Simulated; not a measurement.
# Ge8Mo3Sc, r2SCAN: a self-consistent calculation at fixed positions

Program: an electronic-structure code (development build), plane waves with its own PAW datasets. The cell is a crystal's, with a point defect. It was generated, and needn't be a real material.

## Input

Lengths are in Å, energies in eV and positions fractional. Keys for the starting density, mixing and convergence are left out.

```yaml
crystal:
  lattice:
    - [6.431314, 0.007066, 0.071014]
    - [0.003844, 3.521813, 0.038265]
    - [0.096081, 0.095159, 8.996483]
  atoms:
    - { symbol: Ge, position: [0.86151, 0.237892, 0.035434] }
    - { symbol: Ge, position: [0.630623, 0.764292, 0.548563] }
    - { symbol: Ge, position: [0.366182, 0.268578, 0.458681] }
    - { symbol: Ge, position: [0.124625, 0.758622, 0.963101] }
    - { symbol: Mo, position: [0.242122, 0.242843, 0.16906] }
    - { symbol: Mo, position: [0.251534, 0.751059, 0.673929] }
    - { symbol: Mo, position: [0.748187, 0.233549, 0.330097] }
    - { symbol: Sc, position: [0.745936, 0.763173, 0.826825] }
    - { symbol: Ge, position: [0.946704, 0.263845, 0.626958] }
    - { symbol: Ge, position: [0.559232, 0.737407, 0.138044] }
    - { symbol: Ge, position: [0.446838, 0.254458, 0.874609] }
    - { symbol: Ge, position: [0.054675, 0.772397, 0.363934] }
kpoints:
  mp_grid: { grid: [3, 5, 2], shift: [0.5, 0.5, 0.0] }
magnetization:
  spin_polarized: false
scf:
  occupations: { method: fermi_dirac }
  lower_state_search: "off"
hamiltonian:
  pseudopotentials: { kind: paw }
  xc: r2scan
basis:
  ecutwfc: 500
```

## Result

- Free energy: -51467.5304 eV per cell, -4288.9609 eV per atom (its zero depends on the PAW datasets)
- Energy extrapolated to zero smearing: -51467.4342 eV per cell
- Valence electrons: 165
- k-points at the start of the run: 16
- Spin: not polarised

Electrons near each atom are the smooth valence density's integral over a sphere (radii in Å: Ge 1.40, Mo 1.40, Sc 1.40). The spheres may overlap, only waves up to 11 Å⁻¹ are summed, and the values aren't ionic charges.

| Atom | Electrons |
|---|---|
| Ge 1 | 13.23 |
| Ge 2 | 13.21 |
| Ge 3 | 13.15 |
| Ge 4 | 13.23 |
| Mo 5 | 12.55 |
| Mo 6 | 12.57 |
| Mo 7 | 12.57 |
| Sc 8 | 9.86 |
| Ge 9 | 13.02 |
| Ge 10 | 13.02 |
| Ge 11 | 12.99 |
| Ge 12 | 13.03 |

Long-wave Fourier components of the smooth valence density, as its integral over the cell times exp(-iG·r), in electrons:

| h k l | d, Å | Re | Im |
|---|---|---|---|
| 0 0 1 | 8.993 | -0.83 | -2.67 |
| 1 0 0 | 6.430 | 0.30 | -1.65 |
| 1 0 1 | 5.285 | 2.59 | -1.46 |
| 1 0 -1 | 5.178 | -0.36 | 0.06 |
| 0 0 2 | 4.497 | 14.6 | -2.48 |
| 1 0 2 | 3.723 | 1.22 | 1.05 |
| 1 0 -2 | 3.648 | 0.30 | 0.87 |
| 0 1 0 | 3.521 | 2.54 | -1.74 |
| 0 1 1 | 3.303 | -8.22 | -2.18 |
| 0 1 -1 | 3.255 | 9.02 | 0.48 |
| 2 0 0 | 3.215 | -3.94 | -2.07 |
| 1 1 0 | 3.091 | 3.65 | 1.71 |
| 1 -1 0 | 3.086 | 1.37 | 1.74 |
| 2 0 1 | 3.049 | -8.70 | 0.30 |

This state isn't known to be the ground state.
